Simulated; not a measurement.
# TaSe3, B3LYP: a self-consistent calculation at fixed positions

Program: an electronic-structure code (development build), plane waves with its own PAW datasets. The system is an isolated atom, molecule or cluster in a periodic box.

## Input

Lengths are in Å, energies in eV and positions fractional. Keys for the starting density, mixing and convergence are left out.

```yaml
crystal:
  lattice:
    - [12.925947, 0.0, 0.0]
    - [0.0, 13.658354, 0.0]
    - [0.0, 0.0, 14.009607]
  atoms:
    - { symbol: Ta, position: [0.426600301, 0.559611421, 0.439525676] }
    - { symbol: Se, position: [0.408777992, 0.386857931, 0.377158522] }
    - { symbol: Se, position: [0.591222008, 0.613142069, 0.394465407] }
    - { symbol: Se, position: [0.434784781, 0.534570673, 0.622841478] }
kpoints:
  mp_grid: { grid: [1, 1, 1], shift: [0, 0, 0] }
magnetization:
  spin_polarized: false
scf:
  occupations: { method: fermi_dirac }
hamiltonian:
  pseudopotentials: { kind: paw }
  xc: b3lyp
total_charge: 1
basis:
  ecutwfc: 420
```

## Result

- Free energy: -26374.4575 eV per cell, -6593.6144 eV per atom (its zero depends on the PAW datasets)
- Valence electrons: 60
- k-points at the start of the run: 1
- Spin: not polarised

Electrons near each atom are the smooth valence density's integral over a sphere (radii in Å: Ta 1.40, Se 1.40). The spheres may overlap, only waves up to 11 Å⁻¹ are summed, and the values aren't ionic charges.

| Atom | Electrons |
|---|---|
| Ta 1 | 10.95 |
| Se 2 | 14.67 |
| Se 3 | 14.85 |
| Se 4 | 14.62 |

Long-wave Fourier components of the smooth valence density, as its integral over the cell times exp(-iG·r), in electrons:

| h k l | d, Å | Re | Im |
|---|---|---|---|
| 0 0 1 | 14.010 | -45.7 | -14.0 |
| 0 1 0 | 13.658 | -49.9 | 7.63 |
| 1 0 0 | 12.926 | -51.0 | -11.3 |
| 0 1 1 | 9.780 | 36.5 | 1.89 |
| 0 1 -1 | 9.780 | 39.7 | -15.7 |
| 1 0 1 | 9.500 | 40.6 | 19.3 |
| 1 0 -1 | 9.500 | 37.2 | -2.49 |
| 1 1 0 | 9.388 | 35.0 | 3.84 |
| 1 -1 0 | 9.388 | 50.2 | 17.3 |
| 1 1 1 | 7.799 | -27.7 | -1.34 |
| 1 1 -1 | 7.799 | -26.7 | -2.41 |
| 1 -1 1 | 7.799 | -41.1 | -27.8 |
| 1 -1 -1 | 7.799 | -34.7 | -0.17 |
| 0 0 2 | 7.005 | 12.4 | 21.6 |

This state isn't known to be the ground state.
